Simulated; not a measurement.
# Br6Ir2, PBE: a self-consistent calculation at fixed positions

Program: an electronic-structure code (development build), plane waves with its own PAW datasets. The cell is a crystal's, with a point defect. It was generated, and needn't be a real material.

## Input

Lengths are in Å, energies in eV and positions fractional. Keys for the starting density, mixing and convergence are left out.

```yaml
crystal:
  lattice:
    - [6.450936, 0.046035, -0.02099]
    - [3.185351, -5.550582, -0.015846]
    - [2.101398, 0.009001, -6.141224]
  atoms:
    - { symbol: Br, position: [0.402626, 0.690259, 0.190045] }
    - { symbol: Br, position: [0.93625, 0.621955, 0.779075] }
    - { symbol: Br, position: [0.543839, 0.364748, 0.78399] }
    - { symbol: Br, position: [0.071487, 0.316466, 0.264063] }
    - { symbol: Br, position: [0.162355, 0.675451, 0.026634] }
    - { symbol: Ir, position: [0.88004, 0.290276, 0.977177] }
    - { symbol: Br, position: [0.274752, 0.985531, 0.819414] }
    - { symbol: Ir, position: [0.778295, 0.971138, 0.233015] }
kpoints:
  mp_grid: { grid: [4, 3, 3], shift: [0.0, 0.0, 0.5] }
magnetization:
  spin_polarized: false
scf:
  occupations: { method: cold, width: 0.2305 }
  lower_state_search: "off"
hamiltonian:
  pseudopotentials: { kind: paw }
  xc: pbe
basis:
  ecutwfc: 420
```

## Result

- Free energy: -40561.8539 eV per cell, -5070.2317 eV per atom (its zero depends on the PAW datasets)
- Energy extrapolated to zero smearing: -40561.8662 eV per cell
- Valence electrons: 76
- k-points at the start of the run: 19
- Spin: not polarised

Electrons near each atom are the smooth valence density's integral over a sphere (radii in Å: Br 1.40, Ir 1.40). The spheres may overlap, only waves up to 11 Å⁻¹ are summed, and the values aren't ionic charges.

| Atom | Electrons |
|---|---|
| Br 1 | 6.22 |
| Br 2 | 6.15 |
| Br 3 | 6.10 |
| Br 4 | 6.01 |
| Br 5 | 6.54 |
| Ir 6 | 15.89 |
| Br 7 | 6.26 |
| Ir 8 | 15.71 |

Long-wave Fourier components of the smooth valence density, as the integral over the cell of the density times exp(-iG·r), in electrons:

| h k l | d, Å | Re | Im |
|---|---|---|---|
| 0 0 1 | 6.134 | 27.7 | -8.18 |
| 0 1 0 | 5.573 | 2.03 | -6.44 |
| 1 0 0 | 5.381 | 15.1 | 12.4 |
| 1 1 0 | 5.317 | 8.95 | -0.63 |
| 1 0 1 | 4.784 | 17.7 | 1.39 |
| 1 1 1 | 4.745 | 20.6 | -8.37 |
| 0 1 1 | 4.129 | 1.09 | -17.6 |
| 0 1 -1 | 4.121 | -7.47 | 4.95 |
| 1 0 -1 | 3.568 | 1.42 | 6.94 |
| 1 1 -1 | 3.547 | -0.88 | -6.78 |
| 1 -1 0 | 3.193 | -9.21 | 12.6 |
| 2 1 1 | 3.174 | 10.3 | 5.33 |
| 1 2 0 | 3.153 | -14.1 | 4.95 |
| 1 0 2 | 3.071 | 6.07 | -0.01 |

This state isn't known to be the ground state.
